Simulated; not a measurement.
# Tl2Au2P2Se5, PBE: a self-consistent calculation at fixed positions

Program: an electronic-structure code (development build), plane waves with its own PAW datasets. The cell is a crystal's, with a point defect. It was generated, and needn't be a real material.

## Input

Lengths are in Å, energies in eV and positions fractional. Keys for the starting density, mixing and convergence are left out.

```yaml
crystal:
  lattice:
    - [5.975178, 3.46813, -0.017638]
    - [5.957691, -3.438267, 0.001928]
    - [-1.88756, -3.438285, -6.979257]
  atoms:
    - { symbol: Tl, position: [0.058989, 0.27947, 0.778812] }
    - { symbol: Tl, position: [0.9697, 0.704286, 0.243462] }
    - { symbol: Au, position: [0.221738, 0.773006, 0.987949] }
    - { symbol: Au, position: [0.745765, 0.257464, 0.988818] }
    - { symbol: P, position: [0.363232, 0.033255, 0.338735] }
    - { symbol: P, position: [0.625412, 0.975165, 0.642167] }
    - { symbol: Se, position: [0.420039, 0.249509, 0.192544] }
    - { symbol: Se, position: [0.992171, 0.808053, 0.656342] }
    - { symbol: Se, position: [0.519576, 0.686498, 0.332739] }
    - { symbol: Se, position: [0.010727, 0.201554, 0.340818] }
    - { symbol: Se, position: [0.462188, 0.337215, 0.658876] }
kpoints:
  mp_grid: { grid: [4, 3, 3], shift: [0.0, 0.0, 0.5] }
magnetization:
  spin_polarized: false
scf:
  occupations: { method: methfessel_paxton, width: 0.1496 }
  lower_state_search: "off"
hamiltonian:
  pseudopotentials: { kind: paw }
  xc: pbe
total_charge: 1
basis:
  ecutwfc: 420
```

## Result

- Free energy: -78052.7337 eV per cell, -7095.7031 eV per atom (its zero depends on the PAW datasets)
- Energy extrapolated to zero smearing: -78052.7300 eV per cell
- Valence electrons: 153
- k-points at the start of the run: 19
- Spin: not polarised

Electrons near each atom are the smooth valence density's integral over a sphere (radii in Å: Tl 1.40, Au 1.40, P 1.39, Se 1.40). The spheres may overlap, only waves up to 11 Å⁻¹ are summed, and the values aren't ionic charges.

| Atom | Electrons |
|---|---|
| Tl 1 | 11.12 |
| Tl 2 | 11.10 |
| Au 3 | 17.83 |
| Au 4 | 17.81 |
| P 5 | 5.41 |
| P 6 | 4.87 |
| Se 7 | 15.03 |
| Se 8 | 15.18 |
| Se 9 | 15.20 |
| Se 10 | 15.13 |
| Se 11 | 15.14 |

Long-wave Fourier components of the smooth valence density, as its integral over the cell times exp(-iG·r), in electrons:

| h k l | d, Å | Re | Im |
|---|---|---|---|
| 0 0 1 | 6.991 | 5.99 | -12.3 |
| 1 1 0 | 5.764 | 25.5 | 12.6 |
| 1 0 -1 | 5.739 | 4.17 | -13.5 |
| 0 1 0 | 5.731 | 0.38 | -14.1 |
| 1 0 0 | 5.232 | 5.55 | -10.2 |
| 0 1 1 | 5.193 | 3.49 | -6.25 |
| 1 1 -1 | 5.148 | 42.3 | -6.68 |
| 1 1 1 | 3.972 | 2.19 | 10.8 |
| 0 1 -1 | 3.931 | -4.00 | -5.82 |
| 1 0 -2 | 3.919 | -1.64 | -3.12 |
| 0 0 2 | 3.496 | -20.0 | -2.73 |
| 1 0 1 | 3.458 | -0.39 | 8.24 |
| 2 1 -1 | 3.454 | -5.99 | 6.83 |
| 1 -1 -1 | 3.453 | -40.4 | -5.46 |

This state isn't known to be the ground state.
